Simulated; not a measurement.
# O4Pd2H2, a composed functional: a self-consistent calculation at fixed positions

Program: an electronic-structure code (development build), plane waves with its own PAW datasets. The cell is a known structure type with other elements put in, at an estimated volume. It was generated, and needn't be a real material.

## Input

Lengths are in Å, energies in eV and positions fractional. Keys for the starting density, mixing and convergence are left out.

```yaml
crystal:
  lattice:
    - [3.15140036, 0.0, 0.0]
    - [1.57570068, -6.39488763, 0.0]
    - [0.0, 0.0, -3.95971385]
  atoms:
    - { symbol: O, position: [0.074, 0.852, 0.718] }
    - { symbol: O, position: [0.926, 0.148, 0.218] }
    - { symbol: O, position: [0.294, 0.412, 0.736] }
    - { symbol: O, position: [0.706, 0.588, 0.236] }
    - { symbol: Pd, position: [0.678, 0.644, 0.75] }
    - { symbol: Pd, position: [0.322, 0.356, 0.25] }
    - { symbol: H, position: [0.523, 0.954, 0.542] }
    - { symbol: H, position: [0.477, 0.046, 0.042] }
kpoints:
  mp_grid: { grid: [6, 3, 5], shift: [0.0, 0.0, 0.5] }
magnetization:
  spin_polarized: false
scf:
  occupations: { method: methfessel_paxton, width: 0.0326 }
  lower_state_search: "off"
hamiltonian:
  pseudopotentials: { kind: paw }
  xc: { exchange: r2scan, correlation: pbe }
basis:
  ecutwfc: 500
```

## Result

- Free energy: -16263.7107 eV per cell, -2032.9638 eV per atom (its zero depends on the PAW datasets)
- Energy extrapolated to zero smearing: -16263.7105 eV per cell
- Valence electrons: 62
- k-points at the start of the run: 30
- Spin: not polarised

Electrons near each atom are the smooth valence density's integral over a sphere (radii in Å: O 0.95, Pd 1.40, H 0.66). The spheres may overlap, only waves up to 11 Å⁻¹ are summed, and the values aren't ionic charges.

| Atom | Electrons |
|---|---|
| O 1 | 5.49 |
| O 2 | 5.49 |
| O 3 | 5.67 |
| O 4 | 5.67 |
| Pd 5 | 17.57 |
| Pd 6 | 17.57 |
| H 7 | 0.39 |
| H 8 | 0.39 |

Long-wave Fourier components of the smooth valence density, as its integral over the cell times exp(-iG·r), in electrons:

| h k l | d, Å | Re | Im |
|---|---|---|---|
| 0 1 0 | 6.395 | -21.0 | 0.00 |
| 0 1 1 | 3.367 | -22.0 | -1.39 |
| 0 1 -1 | 3.367 | 22.0 | -1.39 |
| 0 2 0 | 3.197 | -3.29 | 0.00 |
| 1 0 0 | 3.060 | -5.50 | 0.00 |
| 1 1 0 | 3.060 | -5.50 | 0.00 |
| 1 2 0 | 2.534 | 25.8 | 0.00 |
| 1 -1 0 | 2.534 | 25.8 | 0.00 |
| 0 2 1 | 2.488 | 4.89 | -2.44 |
| 0 2 -1 | 2.488 | -4.89 | -2.44 |
| 1 0 1 | 2.421 | -6.68 | 1.18 |
| 1 0 -1 | 2.421 | 6.68 | 1.18 |
| 1 1 1 | 2.421 | 6.68 | -1.18 |
| 1 1 -1 | 2.421 | -6.68 | -1.18 |

This state isn't known to be the ground state.
